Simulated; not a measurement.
# Ti2Cl2F2, a composed functional: a self-consistent calculation at fixed positions

Program: an electronic-structure code (development build), plane waves with its own PAW datasets. The cell is a known structure type with other elements put in, at an estimated volume. It was generated, and needn't be a real material.

## Input

Lengths are in Å, energies in eV and positions fractional. Keys for the starting density, mixing and convergence are left out.

```yaml
crystal:
  lattice:
    - [3.88813851, 0.0, 0.0]
    - [0.0, 3.46752134, 0.0]
    - [0.0, 0.0, 8.23792859]
  atoms:
    - { symbol: Ti, position: [0.0, 0.5, 0.122] }
    - { symbol: Ti, position: [0.5, 0.0, 0.878] }
    - { symbol: Cl, position: [0.0, 0.0, 0.32] }
    - { symbol: Cl, position: [0.5, 0.5, 0.68] }
    - { symbol: F, position: [0.0, 0.0, 0.935] }
    - { symbol: F, position: [0.5, 0.5, 0.065] }
kpoints:
  mp_grid: { grid: [5, 5, 3], shift: [0.0, 0.0, 0.0] }
magnetization:
  spin_polarized: false
scf:
  occupations: { method: fermi_dirac }
  lower_state_search: "off"
hamiltonian:
  pseudopotentials: { kind: paw }
  xc:
    exchange: { pbe: { weight: 1.0, kappa: 1.267, mu: 0.1693 } }
    correlation: { pbe: { weight: 1.0, beta: 0.0797 } }
basis:
  ecutwfc: 420
```

## Result

- Free energy: -8719.7589 eV per cell, -1453.2932 eV per atom (its zero depends on the PAW datasets)
- Energy extrapolated to zero smearing: -8719.6476 eV per cell
- Valence electrons: 52
- k-points at the start of the run: 18
- Spin: not polarised

Electrons near each atom are the smooth valence density's integral over a sphere (radii in Å: Ti 1.40, Cl 1.28, F 0.96). The spheres may overlap, only waves up to 11 Å⁻¹ are summed, and the values aren't ionic charges.

| Atom | Electrons |
|---|---|
| Ti 1 | 11.19 |
| Ti 2 | 11.19 |
| Cl 3 | 6.29 |
| Cl 4 | 6.29 |
| F 5 | 6.78 |
| F 6 | 6.78 |

Long-wave Fourier components of the smooth valence density, as its integral over the cell times exp(-iG·r), in electrons:

| h k l | d, Å | Re | Im |
|---|---|---|---|
| 0 0 1 | 8.238 | 22.7 | 0.00 |
| 0 0 2 | 4.119 | 2.70 | 0.00 |
| 1 0 1 | 3.516 | 0.00 | -14.5 |
| 1 0 -1 | 3.516 | 0.00 | 14.5 |
| 0 1 1 | 3.196 | 0.00 | 8.05 |
| 0 1 -1 | 3.196 | 0.00 | -8.05 |
| 1 0 2 | 2.827 | 0.00 | -1.56 |
| 1 0 -2 | 2.827 | 0.00 | 1.56 |
| 0 0 3 | 2.746 | 0.23 | 0.00 |
| 0 1 2 | 2.653 | 0.00 | 24.9 |
| 0 1 -2 | 2.653 | 0.00 | -24.9 |
| 1 1 0 | 2.588 | 2.36 | 0.00 |
| 1 -1 0 | 2.588 | 2.36 | 0.00 |
| 1 1 1 | 2.469 | -2.21 | 0.00 |

This state isn't known to be the ground state.
